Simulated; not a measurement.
# S12Lu8, r2SCAN: a self-consistent calculation at fixed positions

Program: an electronic-structure code (development build), plane waves with its own PAW datasets. The cell is strained, with displaced atoms. It was generated, and needn't be a real material.

## Input

Lengths are in Å, energies in eV and positions fractional. Keys for the starting density, mixing and convergence are left out.

```yaml
crystal:
  lattice:
    - [7.060733, 3.463338, -5.47441]
    - [-3.162146, 5.734893, 0.110014]
    - [3.947391, 2.095401, 5.527028]
  atoms:
    - { symbol: S, position: [0.262287, 0.709556, 0.503547] }
    - { symbol: S, position: [0.74972, 0.191909, 0.971034] }
    - { symbol: S, position: [0.403806, 0.157812, 0.345377] }
    - { symbol: S, position: [0.902967, 0.637519, 0.851053] }
    - { symbol: S, position: [0.105784, 0.144912, 0.658586] }
    - { symbol: S, position: [0.589541, 0.667829, 0.152162] }
    - { symbol: S, position: [0.246692, 0.80439, 0.007313] }
    - { symbol: S, position: [0.754373, 0.309879, 0.537441] }
    - { symbol: S, position: [0.091914, 0.342193, 0.167643] }
    - { symbol: S, position: [0.596874, 0.82543, 0.663738] }
    - { symbol: S, position: [0.40852, 0.351894, 0.825214] }
    - { symbol: S, position: [0.919791, 0.862168, 0.355875] }
    - { symbol: Lu, position: [0.36144, 0.009631, 0.683809] }
    - { symbol: Lu, position: [0.846082, 0.493186, 0.200609] }
    - { symbol: Lu, position: [0.14369, 0.010346, 0.276174] }
    - { symbol: Lu, position: [0.660303, 0.49494, 0.775396] }
    - { symbol: Lu, position: [0.154485, 0.49938, 0.783093] }
    - { symbol: Lu, position: [0.647386, 0.982815, 0.272892] }
    - { symbol: Lu, position: [0.33417, 0.493895, 0.208587] }
    - { symbol: Lu, position: [0.852371, 0.999749, 0.688651] }
kpoints:
  mp_grid: { grid: [2, 3, 3], shift: [0.0, 0.5, 0.0] }
magnetization:
  spin_polarized: false
scf:
  occupations: { method: fermi_dirac }
  lower_state_search: "off"
hamiltonian:
  pseudopotentials: { kind: paw }
  xc: r2scan
basis:
  ecutwfc: 500
```

## Result

- Free energy: -128862.1013 eV per cell, -6443.1051 eV per atom (its zero depends on the PAW datasets)
- Energy extrapolated to zero smearing: -128862.1013 eV per cell
- Valence electrons: 272
- k-points at the start of the run: 10
- Spin: not polarised

Electrons near each atom are the smooth valence density's integral over a sphere (radii in Å: S 1.32, Lu 1.40). The spheres may overlap, only waves up to 11 Å⁻¹ are summed, and the values aren't ionic charges.

| Atom | Electrons |
|---|---|
| S 1 | 5.57 |
| S 2 | 5.55 |
| S 3 | 5.56 |
| S 4 | 5.55 |
| S 5 | 5.56 |
| S 6 | 5.59 |
| S 7 | 5.52 |
| S 8 | 5.66 |
| S 9 | 5.63 |
| S 10 | 5.56 |
| S 11 | 5.55 |
| S 12 | 5.60 |
| Lu 13 | 22.99 |
| Lu 14 | 22.80 |
| Lu 15 | 23.14 |
| Lu 16 | 23.28 |
| Lu 17 | 22.91 |
| Lu 18 | 22.96 |
| Lu 19 | 22.94 |
| Lu 20 | 23.00 |

Long-wave Fourier components of the smooth valence density, as the integral over the cell of the density times exp(-iG·r), in electrons:

| h k l | d, Å | Re | Im |
|---|---|---|---|
| 1 0 0 | 9.546 | 1.34 | 0.04 |
| 0 0 1 | 7.089 | -4.22 | 0.71 |
| 0 1 0 | 6.542 | 0.12 | -2.63 |
| 1 0 1 | 5.898 | -2.75 | -1.23 |
| 1 -1 0 | 5.525 | 1.18 | 2.63 |
| 1 0 -1 | 5.506 | 6.99 | 3.88 |
| 1 1 0 | 5.277 | -4.37 | -1.85 |
| 0 1 1 | 4.824 | -45.0 | -4.77 |
| 0 1 -1 | 4.792 | -49.9 | 5.33 |
| 2 0 0 | 4.773 | -58.4 | -0.14 |
| 1 -1 1 | 4.436 | 1.68 | -2.24 |
| 1 1 1 | 4.327 | -2.91 | 3.96 |
| 1 -1 -1 | 4.284 | -8.45 | 4.64 |
| 1 1 -1 | 4.144 | 0.92 | -2.32 |

This state isn't known to be the ground state.
